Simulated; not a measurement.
# Os2As4, PBE: a self-consistent calculation at fixed positions

Program: an electronic-structure code (development build), plane waves with its own PAW datasets. The cell is strained, with displaced atoms. It was generated, and needn't be a real material.

## Input

Lengths are in Å, energies in eV and positions fractional. Keys for the starting density, mixing and convergence are left out.

```yaml
crystal:
  lattice:
    - [5.431805, -0.029255, 0.092357]
    - [-0.033464, 6.246236, -0.074473]
    - [0.051417, -0.036246, 3.000576]
  atoms:
    - { symbol: Os, position: [0.008034, 0.002993, 0.004174] }
    - { symbol: Os, position: [0.503308, 0.507011, 0.471583] }
    - { symbol: As, position: [0.164859, 0.371558, 0.030632] }
    - { symbol: As, position: [0.836408, 0.617523, 0.018755] }
    - { symbol: As, position: [0.66248, 0.128144, 0.524606] }
    - { symbol: As, position: [0.326343, 0.86868, 0.490571] }
kpoints:
  mp_grid: { grid: [4, 3, 6], shift: [0.5, 0.5, 0.5] }
magnetization:
  spin_polarized: false
scf:
  occupations: { method: fermi_dirac }
  lower_state_search: "off"
hamiltonian:
  pseudopotentials: { kind: paw }
  xc: pbe
basis:
  ecutwfc: 420
```

## Result

- Free energy: -42194.4094 eV per cell, -7032.4016 eV per atom (its zero depends on the PAW datasets)
- Energy extrapolated to zero smearing: -42194.4058 eV per cell
- Valence electrons: 92
- k-points at the start of the run: 36
- Spin: not polarised

Electrons near each atom are the smooth valence density's integral over a sphere (radii in Å: Os 1.40, As 1.40). The spheres may overlap, only waves up to 11 Å⁻¹ are summed, and the values aren't ionic charges.

| Atom | Electrons |
|---|---|
| Os 1 | 15.09 |
| Os 2 | 15.14 |
| As 3 | 14.42 |
| As 4 | 14.45 |
| As 5 | 14.29 |
| As 6 | 14.45 |

Long-wave Fourier components of the smooth valence density, as the integral over the cell of the density times exp(-iG·r), in electrons:

| h k l | d, Å | Re | Im |
|---|---|---|---|
| 0 1 0 | 6.245 | -0.78 | -0.12 |
| 1 0 0 | 5.429 | 0.53 | -0.90 |
| 1 -1 0 | 4.118 | 5.91 | -0.90 |
| 1 1 0 | 4.077 | 7.39 | -1.96 |
| 0 2 0 | 3.122 | 18.0 | -1.19 |
| 0 0 1 | 2.999 | 0.03 | -4.05 |
| 0 1 -1 | 2.728 | -10.7 | -5.04 |
| 1 -2 0 | 2.719 | -31.3 | 0.25 |
| 2 0 0 | 2.715 | -2.33 | -1.79 |
| 1 2 0 | 2.695 | 32.7 | 2.12 |
| 0 1 1 | 2.678 | -8.86 | 2.82 |
| 1 0 1 | 2.663 | 32.1 | -0.84 |
| 1 0 -1 | 2.588 | 35.5 | 0.59 |
| 2 -1 0 | 2.499 | 21.4 | -1.04 |

This state isn't known to be the ground state.
